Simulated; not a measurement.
# MnSe, r2SCAN50: a self-consistent calculation at fixed positions

Program: an electronic-structure code (development build), plane waves with its own PAW datasets. The cell is a known structure type with other elements put in, then strained and with its atoms displaced. It was generated, and needn't be a real material.

## Input

Lengths are in Å, energies in eV and positions fractional. Keys for the starting density, mixing and convergence are left out.

```yaml
crystal:
  lattice:
    - [-0.010025, 2.700688, 2.709839]
    - [2.707545, -0.010834, 2.710648]
    - [2.702787, 2.696739, -0.006077]
  atoms:
    - { symbol: Mn, position: [0.971966, 0.009195, 0.009574], spin: 4.5 }
    - { symbol: Se, position: [0.512484, 0.408323, 0.529934] }
kpoints:
  mp_grid: { grid: [6, 6, 6], shift: [0, 0, 0] }
magnetization:
  spin_polarized: true
scf:
  occupations: { method: fermi_dirac }
hamiltonian:
  pseudopotentials: { kind: paw }
  xc: r2scan50
basis:
  ecutwfc: 500
```

## Result

- Free energy: -9381.1398 eV per cell, -4690.5699 eV per atom (its zero depends on the PAW datasets)
- Energy extrapolated to zero smearing: -9381.1398 eV per cell
- Valence electrons: 31
- k-points at the start of the run: 112
- Spin: collinear
- Total spin moment of the cell: about 5.0 μB

Electrons near each atom are the smooth valence density's integral over a sphere (radii in Å: Mn 1.40, Se 1.40). The spheres may overlap, only waves up to 11 Å⁻¹ are summed, and the values aren't ionic charges. The spin moments are the program's own, from other spheres that don't overlap.

| Atom | Electrons | Spin moment, μB |
|---|---|---|
| Mn 1 | 13.86 | 4.54 |
| Se 2 | 15.32 | 0.08 |

Long-wave Fourier components of the smooth valence density, as the integral over the cell of the density times exp(-iG·r), in electrons:

| h k l | d, Å | Re | Im |
|---|---|---|---|
| 0 1 0 | 3.135 | 1.09 | -6.81 |
| 1 0 0 | 3.133 | -0.88 | 2.76 |
| 0 0 1 | 3.127 | -0.56 | 1.49 |
| 1 1 1 | 3.118 | -0.21 | -2.84 |
| 1 1 0 | 2.713 | 18.6 | 6.00 |
| 0 1 1 | 2.710 | 19.0 | 2.70 |
| 1 0 1 | 2.704 | 19.4 | -1.54 |
| 1 -1 0 | 1.919 | 13.0 | -2.81 |
| 1 0 -1 | 1.919 | 14.5 | 2.52 |
| 0 1 -1 | 1.918 | 12.7 | 5.14 |
| 1 2 1 | 1.916 | 12.0 | 5.72 |
| 2 1 1 | 1.913 | 14.3 | 3.38 |
| 1 1 2 | 1.909 | 14.6 | 0.88 |
| 1 -1 -1 | 1.637 | 0.29 | 4.53 |

This state isn't known to be the ground state.
